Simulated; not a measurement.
# EuAs6C3H3, PBE: a self-consistent calculation at fixed positions

Program: an electronic-structure code (development build), plane waves with its own PAW datasets. The cell is a known structure type with other elements put in, then strained and with its atoms displaced. It was generated, and needn't be a real material.

## Input

Lengths are in Å, energies in eV and positions fractional. Keys for the starting density, mixing and convergence are left out.

```yaml
crystal:
  lattice:
    - [6.457355, 3.665677, 1.705969]
    - [-6.391387, 3.630582, 1.525825]
    - [0.002592, -7.286834, 1.594422]
  atoms:
    - { symbol: Eu, position: [0.04157, 0.042222, 0.029822] }
    - { symbol: As, position: [0.169268, 0.172067, 0.775531] }
    - { symbol: As, position: [0.774054, 0.17393, 0.154378] }
    - { symbol: As, position: [0.169121, 0.777529, 0.171628] }
    - { symbol: As, position: [0.464371, 0.470217, 0.725334] }
    - { symbol: As, position: [0.719181, 0.459976, 0.460181] }
    - { symbol: As, position: [0.477956, 0.748709, 0.478247] }
    - { symbol: C, position: [0.440238, 0.446467, 0.924519] }
    - { symbol: C, position: [0.942044, 0.485936, 0.48583] }
    - { symbol: C, position: [0.432717, 0.90519, 0.417287] }
    - { symbol: H, position: [0.724149, 0.737329, 0.253483] }
    - { symbol: H, position: [0.223569, 0.684281, 0.66826] }
    - { symbol: H, position: [0.697231, 0.218773, 0.680006] }
kpoints:
  mp_grid: { grid: [4, 4, 4], shift: [0.0, 0.0, 0.5] }
magnetization:
  spin_polarized: false
scf:
  occupations: { method: fermi_dirac }
  lower_state_search: "off"
hamiltonian:
  pseudopotentials: { kind: paw }
  xc: pbe
basis:
  ecutwfc: 420
```

## Result

- Free energy: -38676.3058 eV per cell, -2975.1004 eV per atom (its zero depends on the PAW datasets)
- Energy extrapolated to zero smearing: -38675.8925 eV per cell
- Valence electrons: 122
- k-points at the start of the run: 32
- Spin: not polarised

Electrons near each atom are the smooth valence density's integral over a sphere (radii in Å: Eu 1.40, As 1.40, C 1.06, H 0.66). The spheres may overlap, only waves up to 11 Å⁻¹ are summed, and the values aren't ionic charges.

| Atom | Electrons |
|---|---|
| Eu 1 | 14.83 |
| As 2 | 15.15 |
| As 3 | 14.39 |
| As 4 | 15.18 |
| As 5 | 14.59 |
| As 6 | 14.89 |
| As 7 | 14.85 |
| C 8 | 5.16 |
| C 9 | 4.72 |
| C 10 | 5.61 |
| H 11 | 0.56 |
| H 12 | 0.66 |
| H 13 | 0.59 |

Long-wave Fourier components of the smooth valence density, as its integral over the cell times exp(-iG·r), in electrons:

| h k l | d, Å | Re | Im |
|---|---|---|---|
| 1 -1 0 | 6.422 | 13.5 | 0.12 |
| 1 0 -1 | 6.355 | 15.2 | -0.89 |
| 0 1 -1 | 6.325 | 13.5 | -2.25 |
| 1 0 0 | 4.468 | -3.54 | -5.53 |
| 0 0 1 | 4.408 | -2.52 | -3.53 |
| 0 1 0 | 4.386 | -1.97 | -4.75 |
| 2 -1 -1 | 3.701 | -21.9 | -0.75 |
| 1 -2 1 | 3.683 | -20.3 | -2.91 |
| 1 -1 1 | 3.675 | 9.72 | 37.3 |
| 1 1 -2 | 3.645 | -18.9 | 0.49 |
| 1 1 -1 | 3.624 | 13.8 | 34.8 |
| 1 -1 -1 | 3.595 | 14.5 | -35.6 |
| 2 -1 0 | 3.216 | -0.66 | -27.8 |
| 2 -2 0 | 3.211 | 24.9 | 0.71 |

This state isn't known to be the ground state.
